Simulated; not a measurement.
# S4GeHgMn2, r2SCAN +U: a self-consistent calculation at fixed positions

Program: an electronic-structure code (development build), plane waves with its own PAW datasets. The cell is a known structure type with other elements put in, at an estimated volume. It was generated, and needn't be a real material.

## Input

Lengths are in Å, energies in eV and positions fractional. Keys for the starting density, mixing and convergence are left out.

```yaml
crystal:
  lattice:
    - [0.0, 5.5492438, 0.0]
    - [5.5492438, 0.0, 0.0]
    - [2.7746214, 2.7746214, -5.33065371]
  atoms:
    - { symbol: S, position: [0.4, 0.4, 0.7358] }
    - { symbol: S, position: [0.6, 0.1358, 0.2642] }
    - { symbol: S, position: [0.8642, 0.8642, 0.7358] }
    - { symbol: S, position: [0.1358, 0.6, 0.2642] }
    - { symbol: Ge, position: [0.5, 0.5, 0.0] }
    - { symbol: Hg, position: [0.0, 0.0, 0.0] }
    - { symbol: Mn, position: [0.75, 0.25, 0.5] }
    - { symbol: Mn, position: [0.25, 0.75, 0.5] }
kpoints:
  mp_grid: { grid: [4, 4, 4], shift: [0.0, 0.0, 0.0] }
magnetization:
  spin_polarized: true
scf:
  occupations: { method: fermi_dirac }
hamiltonian:
  pseudopotentials: { kind: paw }
  xc: r2scan
  hubbard: { projectors: atomic, sites: [{ species: Mn, l: d, u_eff: 1.89 }] }
basis:
  ecutwfc: 500
```

## Result

- Free energy: -29563.9873 eV per cell, -3695.4984 eV per atom (its zero depends on the PAW datasets)
- Energy extrapolated to zero smearing: -29563.9585 eV per cell
- Valence electrons: 88
- k-points at the start of the run: 36 (the crystal's symmetry wasn't imposed)
- Spin: collinear
- Total spin moment of the cell: about 0.0 μB

Electrons near each atom are the smooth valence density's integral over a sphere (radii in Å: S 1.32, Ge 1.40, Hg 1.40, Mn 1.40). The spheres may overlap, only waves up to 11 Å⁻¹ are summed, and the values aren't ionic charges. The spin moments are the program's own, from other spheres that don't overlap.

| Atom | Electrons | Spin moment, μB |
|---|---|---|
| S 1 | 5.57 | 0.00 |
| S 2 | 5.57 | 0.00 |
| S 3 | 5.57 | 0.00 |
| S 4 | 5.57 | 0.00 |
| Ge 5 | 13.19 | 0.00 |
| Hg 6 | 18.67 | 0.00 |
| Mn 7 | 14.33 | -4.01 |
| Mn 8 | 14.33 | 4.01 |

Long-wave Fourier components of the smooth valence density, as its integral over the cell times exp(-iG·r), in electrons:

| h k l | d, Å | Re | Im |
|---|---|---|---|
| 0 0 1 | 5.331 | 1.26 | 0.00 |
| 0 1 0 | 4.922 | 3.34 | 0.00 |
| 1 0 0 | 4.922 | 3.34 | 0.00 |
| 0 1 1 | 4.922 | 3.34 | 0.00 |
| 1 0 1 | 4.922 | 3.34 | 0.00 |
| 1 -1 0 | 3.924 | 2.50 | 0.00 |
| 1 1 1 | 3.924 | 2.50 | 0.00 |
| 1 1 0 | 3.160 | 44.1 | 11.4 |
| 1 -1 1 | 3.160 | 44.1 | 11.4 |
| 1 -1 -1 | 3.160 | 44.1 | -11.4 |
| 1 1 2 | 3.160 | 44.1 | -11.4 |
| 0 1 -1 | 2.993 | 3.82 | 0.00 |
| 1 0 -1 | 2.993 | 3.82 | 0.00 |
| 0 1 2 | 2.993 | 3.82 | 0.00 |

This state isn't known to be the ground state.
